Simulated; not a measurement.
# Sm2V2O8, r2SCAN: a self-consistent calculation at fixed positions

Program: an electronic-structure code (development build), plane waves with its own PAW datasets. The cell is a known structure type with other elements put in, at an estimated volume. It was generated, and needn't be a real material.

## Input

Lengths are in Å, energies in eV and positions fractional. Keys for the starting density, mixing and convergence are left out.

```yaml
crystal:
  lattice:
    - [-0.41019657, 0.0, 5.01313906]
    - [5.32531048, 0.0, 0.0]
    - [2.45755646, 5.48944222, 2.50656953]
  atoms:
    - { symbol: Sm, position: [0.87922, 0.12922, 0.24156] }
    - { symbol: Sm, position: [0.12078, 0.87078, 0.75844] }
    - { symbol: V, position: [0.35381, 0.60381, 0.29238] }
    - { symbol: V, position: [0.64619, 0.39619, 0.70762] }
    - { symbol: O, position: [0.48739, 0.29209, 0.43102] }
    - { symbol: O, position: [0.08159, 0.77689, 0.43102] }
    - { symbol: O, position: [0.51261, 0.70791, 0.56898] }
    - { symbol: O, position: [0.91841, 0.22311, 0.56898] }
    - { symbol: O, position: [0.79063, 0.44823, 0.91134] }
    - { symbol: O, position: [0.29803, 0.14043, 0.91134] }
    - { symbol: O, position: [0.20937, 0.55177, 0.08866] }
    - { symbol: O, position: [0.70197, 0.85957, 0.08866] }
kpoints:
  mp_grid: { grid: [4, 4, 4], shift: [0.5, 0.5, 0.0] }
magnetization:
  spin_polarized: false
scf:
  occupations: { method: fermi_dirac }
  lower_state_search: standard
hamiltonian:
  pseudopotentials: { kind: paw }
  xc: r2scan
basis:
  ecutwfc: 500
```

## Result

- Free energy: -26904.1767 eV per cell, -2242.0147 eV per atom (its zero depends on the PAW datasets)
- Energy extrapolated to zero smearing: -26903.9190 eV per cell
- Valence electrons: 106
- k-points at the start of the run: 20
- Spin: not polarised

Electrons near each atom are the smooth valence density's integral over a sphere (radii in Å: Sm 1.40, V 1.40, O 0.95). The spheres may overlap, only waves up to 11 Å⁻¹ are summed, and the values aren't ionic charges.

| Atom | Electrons |
|---|---|
| Sm 1 | 13.68 |
| Sm 2 | 13.68 |
| V 3 | 13.27 |
| V 4 | 13.27 |
| O 5 | 5.71 |
| O 6 | 5.71 |
| O 7 | 5.71 |
| O 8 | 5.71 |
| O 9 | 5.70 |
| O 10 | 5.70 |
| O 11 | 5.70 |
| O 12 | 5.70 |

Long-wave Fourier components of the smooth valence density, as the integral over the cell of the density times exp(-iG·r), in electrons:

| h k l | d, Å | Re | Im |
|---|---|---|---|
| 0 0 1 | 5.489 | -5.66 | 0.00 |
| 0 1 1 | 4.779 | 4.42 | 0.00 |
| 0 1 0 | 4.779 | -4.42 | 0.00 |
| 1 0 0 | 4.560 | 2.75 | 0.00 |
| 1 0 1 | 4.560 | 2.75 | 0.00 |
| 1 -1 1 | 3.126 | 34.7 | 0.00 |
| 1 -1 -1 | 3.126 | -34.7 | 0.00 |
| 0 1 2 | 3.013 | -0.04 | 0.00 |
| 0 1 -1 | 3.013 | 0.04 | 0.00 |
| 1 0 2 | 2.956 | 6.59 | 0.00 |
| 1 0 -1 | 2.956 | 6.59 | 0.00 |
| 1 1 0 | 2.954 | 32.0 | 0.00 |
| 1 1 2 | 2.954 | -32.0 | 0.00 |
| 0 0 2 | 2.745 | -10.4 | 0.00 |

This state isn't known to be the ground state. Spin polarisation was switched off, and a magnetic state may lie much lower.
